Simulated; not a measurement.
# Zr2Ga2Ni4, PBE: a self-consistent calculation at fixed positions

Program: an electronic-structure code (development build), plane waves with its own PAW datasets. The cell is strained, with displaced atoms. It was generated, and needn't be a real material.

## Input

Lengths are in Å, energies in eV and positions fractional. Keys for the starting density, mixing and convergence are left out.

```yaml
crystal:
  lattice:
    - [-3.070976, -0.006129, 3.09928]
    - [3.11277, 0.003192, 3.141074]
    - [0.009322, 6.232385, -0.002937]
  atoms:
    - { symbol: Zr, position: [0.997709, 0.02686, 0.507713] }
    - { symbol: Zr, position: [0.472903, 0.521631, 0.976822] }
    - { symbol: Ga, position: [0.9782, 0.035855, 0.005377] }
    - { symbol: Ga, position: [0.498884, 0.461288, 0.54823] }
    - { symbol: Ni, position: [0.034062, 0.448403, 0.233746] }
    - { symbol: Ni, position: [0.504671, 0.035412, 0.742137] }
    - { symbol: Ni, position: [0.011348, 0.522276, 0.78573] }
    - { symbol: Ni, position: [0.491812, 0.030673, 0.235089] }
kpoints:
  mp_grid: { grid: [4, 4, 3], shift: [0.0, 0.5, 0.5] }
magnetization:
  spin_polarized: false
scf:
  occupations: { method: cold, width: 0.029 }
  lower_state_search: "off"
hamiltonian:
  pseudopotentials: { kind: paw }
  xc: pbe
basis:
  ecutwfc: 420
```

## Result

- Free energy: -39295.4578 eV per cell, -4911.9322 eV per atom (its zero depends on the PAW datasets)
- Energy extrapolated to zero smearing: -39295.4581 eV per cell
- Valence electrons: 122
- k-points at the start of the run: 24
- Spin: not polarised

Electrons near each atom are the smooth valence density's integral over a sphere (radii in Å: Zr 1.40, Ga 1.40, Ni 1.38). The spheres may overlap, only waves up to 11 Å⁻¹ are summed, and the values aren't ionic charges.

| Atom | Electrons |
|---|---|
| Zr 1 | 10.04 |
| Zr 2 | 10.32 |
| Ga 3 | 12.25 |
| Ga 4 | 12.30 |
| Ni 5 | 17.71 |
| Ni 6 | 17.92 |
| Ni 7 | 17.94 |
| Ni 8 | 17.63 |

Long-wave Fourier components of the smooth valence density, as the integral over the cell of the density times exp(-iG·r), in electrons:

| h k l | d, Å | Re | Im |
|---|---|---|---|
| 0 0 1 | 6.232 | 6.64 | 4.75 |
| 0 1 0 | 4.422 | 0.27 | -14.6 |
| 1 0 0 | 4.363 | -0.39 | -4.71 |
| 0 1 1 | 3.609 | -4.88 | -2.18 |
| 0 1 -1 | 3.604 | 6.53 | 6.41 |
| 1 0 -1 | 3.579 | 12.4 | 3.51 |
| 1 0 1 | 3.569 | 6.38 | -4.56 |
| 1 1 0 | 3.120 | -24.1 | 7.58 |
| 0 0 2 | 3.116 | -24.7 | -5.50 |
| 1 -1 0 | 3.092 | -23.2 | 4.26 |
| 1 1 -1 | 2.791 | 2.16 | -5.28 |
| 1 1 1 | 2.789 | -10.4 | 2.69 |
| 1 -1 -1 | 2.773 | -12.1 | 4.47 |
| 1 -1 1 | 2.766 | 2.67 | 7.42 |

This state isn't known to be the ground state. Spin polarisation was switched off, and a magnetic state may lie much lower.
